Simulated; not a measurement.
# Sr4N2Br2, r2SCAN: a self-consistent calculation at fixed positions

Program: an electronic-structure code (development build), plane waves with its own PAW datasets. The cell is a slab in vacuum. It was generated, and needn't be a real material.

## Input

Lengths are in Å, energies in eV and positions fractional. Keys for the starting density, mixing and convergence are left out.

```yaml
crystal:
  lattice:
    - [8.684611, 0.0, 0.0]
    - [-0.000555, 3.979971, 0.0]
    - [0.0, 0.0, 20.48118748]
  atoms:
    - { symbol: Sr, position: [0.618807, 0.233832, 0.4194459] }
    - { symbol: Sr, position: [0.378419, 0.773742, 0.54711395] }
    - { symbol: Sr, position: [0.21194, 0.276902, 0.44739804] }
    - { symbol: Sr, position: [0.003073, 0.772698, 0.58232856] }
    - { symbol: "N", position: [0.387355, 0.809369, 0.415015] }
    - { symbol: "N", position: [0.201709, 0.238305, 0.584985] }
    - { symbol: Br, position: [0.87353, 0.768496, 0.42809473] }
    - { symbol: Br, position: [0.694308, 0.292159, 0.56970768] }
kpoints:
  mp_grid: { grid: [2, 5, 1], shift: [0.5, 0.0, 0.0] }
magnetization:
  spin_polarized: false
scf:
  occupations: { method: fermi_dirac }
  lower_state_search: "off"
hamiltonian:
  pseudopotentials: { kind: paw }
  xc: r2scan
efield:
  axis: 3
  dipole_correction: true
  amplitude: 0.045
basis:
  ecutwfc: 500
```

## Result

- Free energy: -20583.7922 eV per cell, -2572.9740 eV per atom (its zero depends on the PAW datasets)
- Energy extrapolated to zero smearing: -20583.7921 eV per cell
- Valence electrons: 64
- k-points at the start of the run: 5
- Spin: not polarised

Electrons near each atom are the smooth valence density's integral over a sphere (radii in Å: Sr 1.40, N 1.02, Br 1.40). The spheres may overlap, only waves up to 11 Å⁻¹ are summed, and the values aren't ionic charges.

| Atom | Electrons |
|---|---|
| Sr 1 | 8.04 |
| Sr 2 | 8.12 |
| Sr 3 | 8.12 |
| Sr 4 | 8.04 |
| N 5 | 4.59 |
| N 6 | 4.62 |
| Br 7 | 6.17 |
| Br 8 | 6.13 |

Long-wave Fourier components of the smooth valence density, as its integral over the cell times exp(-iG·r), in electrons:

| h k l | d, Å | Re | Im |
|---|---|---|---|
| 0 0 1 | 20.481 | -56.7 | -0.32 |
| 0 0 2 | 10.241 | 37.4 | 0.52 |
| 1 0 0 | 8.685 | -2.14 | -6.70 |
| 1 0 1 | 7.995 | 4.29 | 11.1 |
| 1 0 -1 | 7.995 | 0.01 | 1.70 |
| 0 0 3 | 6.827 | -12.8 | -0.53 |
| 1 0 2 | 6.623 | -5.61 | -13.0 |
| 1 0 -2 | 6.623 | 1.29 | 1.78 |
| 1 0 3 | 5.367 | 5.54 | 11.3 |
| 1 0 -3 | 5.367 | -1.39 | -2.55 |
| 0 0 4 | 5.120 | -9.32 | 0.37 |
| 1 0 4 | 4.411 | -4.08 | -6.50 |
| 1 0 -4 | 4.411 | 0.49 | 0.77 |
| 2 0 0 | 4.342 | -5.40 | 0.46 |

This state isn't known to be the ground state.
